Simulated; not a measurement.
# Pr2O2, r2SCAN: a self-consistent calculation at fixed positions

Program: an electronic-structure code (development build), plane waves with its own PAW datasets. The cell is a known structure type with other elements put in, at an estimated volume. It was generated, and needn't be a real material.

## Input

Lengths are in Å, energies in eV and positions fractional. Keys for the starting density, mixing and convergence are left out.

```yaml
crystal:
  lattice:
    - [2.659194, 2.659194, 5.318388]
    - [-2.659194, 2.659194, 0.0]
    - [2.659194, 2.659194, 0.0]
  atoms:
    - { symbol: Pr, position: [0.0, 0.0, 0.0], spin: 2.0 }
    - { symbol: Pr, position: [0.5, 0.5, 0.0], spin: 2.0 }
    - { symbol: O, position: [0.0, 0.5, 0.5], spin: 0.0 }
    - { symbol: O, position: [0.5, 0.0, 0.5], spin: 0.0 }
kpoints:
  mp_grid: { grid: [4, 5, 6], shift: [0.0, 0.5, 0.5] }
magnetization:
  spin_polarized: true
scf:
  occupations: { method: fermi_dirac }
hamiltonian:
  pseudopotentials: { kind: paw }
  xc: r2scan
basis:
  ecutwfc: 500
```

## Result

- Free energy: -15041.3626 eV per cell, -3760.3407 eV per atom (its zero depends on the PAW datasets)
- Energy extrapolated to zero smearing: -15041.2710 eV per cell
- Valence electrons: 38
- k-points at the start of the run: 60 (the crystal's symmetry wasn't imposed)
- Spin: collinear
- Total spin moment of the cell: about 5.3 μB

Electrons near each atom are the smooth valence density's integral over a sphere (radii in Å: Pr 1.40, O 0.95). The spheres may overlap, only waves up to 11 Å⁻¹ are summed, and the values aren't ionic charges. The spin moments are the program's own, from other spheres that don't overlap.

| Atom | Electrons | Spin moment, μB |
|---|---|---|
| Pr 1 | 10.48 | 2.37 |
| Pr 2 | 10.48 | 2.37 |
| O 3 | 5.61 | -0.04 |
| O 4 | 5.61 | -0.04 |

Long-wave Fourier components of the smooth valence density, as its integral over the cell times exp(-iG·r), in electrons:

| h k l | d, Å | Re | Im |
|---|---|---|---|
| 0 0 1 | 3.071 | 2.57 | 0.00 |
| 1 1 0 | 3.071 | 2.57 | 0.00 |
| 1 -1 0 | 3.071 | 2.57 | 0.00 |
| 2 0 1 | 3.071 | 2.57 | 0.00 |
| 1 1 1 | 2.659 | 17.9 | 0.00 |
| 1 -1 1 | 2.659 | 17.9 | 0.00 |
| 2 0 0 | 2.659 | 17.9 | 0.00 |
| 3 1 1 | 1.880 | 9.54 | 0.00 |
| 3 -1 1 | 1.880 | 9.56 | 0.00 |
| 0 2 0 | 1.880 | 9.56 | 0.00 |
| 1 1 -1 | 1.880 | 9.56 | 0.00 |
| 1 -1 -1 | 1.880 | 9.54 | 0.00 |
| 2 0 2 | 1.880 | 9.56 | 0.00 |
| 1 0 2 | 1.773 | -0.03 | 0.00 |

This state isn't known to be the ground state. An open f shell has many self-consistent states, and a run often ends in a higher one.
